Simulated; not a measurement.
# ScInAg2, a composed functional: a self-consistent calculation at fixed positions

Program: an electronic-structure code (development build), plane waves with its own PAW datasets. The cell matches entry 1509650 of the Crystallography Open Database, at 1.042 times its volume per atom.

## Input

Lengths are in Å, energies in eV and positions fractional. Keys for the starting density, mixing and convergence are left out.

```yaml
crystal:
  lattice:
    - [0.0, 3.406794, 3.406794]
    - [3.406794, 0.0, 3.406794]
    - [3.406794, 3.406794, 0.0]
  atoms:
    - { symbol: Sc, position: [0.5, 0.5, 0.5] }
    - { symbol: In, position: [0.0, 0.0, 0.0] }
    - { symbol: Ag, position: [0.25, 0.25, 0.25] }
    - { symbol: Ag, position: [0.75, 0.75, 0.75] }
kpoints:
  mp_grid: { grid: [5, 5, 5], shift: [0.0, 0.0, 0.0] }
magnetization:
  spin_polarized: false
scf:
  occupations: { method: fermi_dirac }
  lower_state_search: "off"
hamiltonian:
  pseudopotentials: { kind: paw }
  xc:
    exchange: { pbe: { weight: 1.0, kappa: 0.797, mu: 0.1362 } }
    correlation: pbesol
basis:
  ecutwfc: 420
```

## Result

- Free energy: -22718.6813 eV per cell, -5679.6703 eV per atom (its zero depends on the PAW datasets)
- Energy extrapolated to zero smearing: -22718.6544 eV per cell
- Valence electrons: 62
- k-points at the start of the run: 10
- Spin: not polarised

Electrons near each atom are the smooth valence density's integral over a sphere (radii in Å: Sc 1.40, In 1.40, Ag 1.40). The spheres may overlap, only waves up to 11 Å⁻¹ are summed, and the values aren't ionic charges.

| Atom | Electrons |
|---|---|
| Sc 1 | 9.45 |
| In 2 | 11.50 |
| Ag 3 | 18.12 |
| Ag 4 | 18.12 |

Long-wave Fourier components of the smooth valence density, as its integral over the cell times exp(-iG·r), in electrons:

| h k l | d, Å | Re | Im |
|---|---|---|---|
| 0 0 1 | 3.934 | 1.60 | 0.00 |
| 0 1 0 | 3.934 | 1.60 | 0.00 |
| 1 0 0 | 3.934 | 1.60 | 0.00 |
| 1 1 1 | 3.934 | 1.60 | 0.00 |
| 0 1 1 | 3.407 | -12.1 | 0.00 |
| 1 0 1 | 3.407 | -12.1 | 0.00 |
| 1 1 0 | 3.407 | -12.1 | 0.00 |
| 1 2 1 | 2.409 | 31.9 | 0.00 |
| 2 1 1 | 2.409 | 31.9 | 0.00 |
| 0 1 -1 | 2.409 | 31.9 | 0.00 |
| 1 0 -1 | 2.409 | 31.9 | 0.00 |
| 1 1 2 | 2.409 | 31.9 | 0.00 |
| 1 -1 0 | 2.409 | 31.9 | 0.00 |
| 0 1 2 | 2.054 | 0.66 | 0.00 |

This state isn't known to be the ground state.
